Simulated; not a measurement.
# La2Co2AlC, r2SCAN: a self-consistent calculation at fixed positions

Program: an electronic-structure code (development build), plane waves with its own PAW datasets. The cell matches entry 7713548 of the Crystallography Open Database, at 1.037 times its volume per atom.

## Input

Lengths are in Å, energies in eV and positions fractional. Keys for the starting density, mixing and convergence are left out.

```yaml
crystal:
  lattice:
    - [-2.117309, 3.094973, 4.600382]
    - [4.234618, 0.0, 0.0]
    - [2.117309, 3.094973, -4.600382]
  atoms:
    - { symbol: La, position: [0.18923, 0.68923, 0.81077] }
    - { symbol: La, position: [0.81077, 0.31077, 0.18923] }
    - { symbol: Co, position: [0.29332, 0.0, 0.29332] }
    - { symbol: Co, position: [0.70668, 0.0, 0.70668] }
    - { symbol: Al, position: [0.5, 0.5, 0.5] }
    - { symbol: C, position: [0.0, 0.0, 0.0] }
kpoints:
  mp_grid: { grid: [4, 5, 4], shift: [0.0, 0.0, 0.0] }
magnetization:
  spin_polarized: false
scf:
  occupations: { method: cold, width: 0.0592 }
  lower_state_search: "off"
hamiltonian:
  pseudopotentials: { kind: paw }
  xc: r2scan
basis:
  ecutwfc: 500
```

## Result

- Free energy: -23586.2395 eV per cell, -3931.0399 eV per atom (its zero depends on the PAW datasets)
- Energy extrapolated to zero smearing: -23586.2397 eV per cell
- Valence electrons: 63
- k-points at the start of the run: 27
- Spin: not polarised

Electrons near each atom are the smooth valence density's integral over a sphere (radii in Å: La 1.40, Co 1.39, Al 1.40, C 1.06). The spheres may overlap, only waves up to 11 Å⁻¹ are summed, and the values aren't ionic charges.

| Atom | Electrons |
|---|---|
| La 1 | 8.19 |
| La 2 | 8.19 |
| Co 3 | 17.10 |
| Co 4 | 17.10 |
| Al 5 | 2.26 |
| C 6 | 3.88 |

Long-wave Fourier components of the smooth valence density, as its integral over the cell times exp(-iG·r), in electrons:

| h k l | d, Å | Re | Im |
|---|---|---|---|
| 0 0 1 | 5.136 | -1.08 | 0.00 |
| 1 0 0 | 5.136 | -1.08 | 0.00 |
| 1 0 -1 | 4.600 | 24.9 | 0.00 |
| 0 1 0 | 3.847 | 25.8 | 0.00 |
| 1 -1 -1 | 3.847 | 25.8 | 0.00 |
| 0 1 1 | 3.495 | -13.8 | 0.00 |
| 1 -1 0 | 3.495 | -13.8 | 0.00 |
| 1 0 1 | 3.095 | -10.6 | 0.00 |
| 2 -1 -1 | 2.783 | 1.06 | 0.00 |
| 0 1 -1 | 2.783 | 1.06 | 0.00 |
| 1 1 0 | 2.783 | 1.06 | 0.00 |
| 1 -1 -2 | 2.783 | 1.06 | 0.00 |
| 1 0 -2 | 2.748 | -10.8 | 0.00 |
| 2 0 -1 | 2.748 | -10.8 | 0.00 |

This state isn't known to be the ground state.
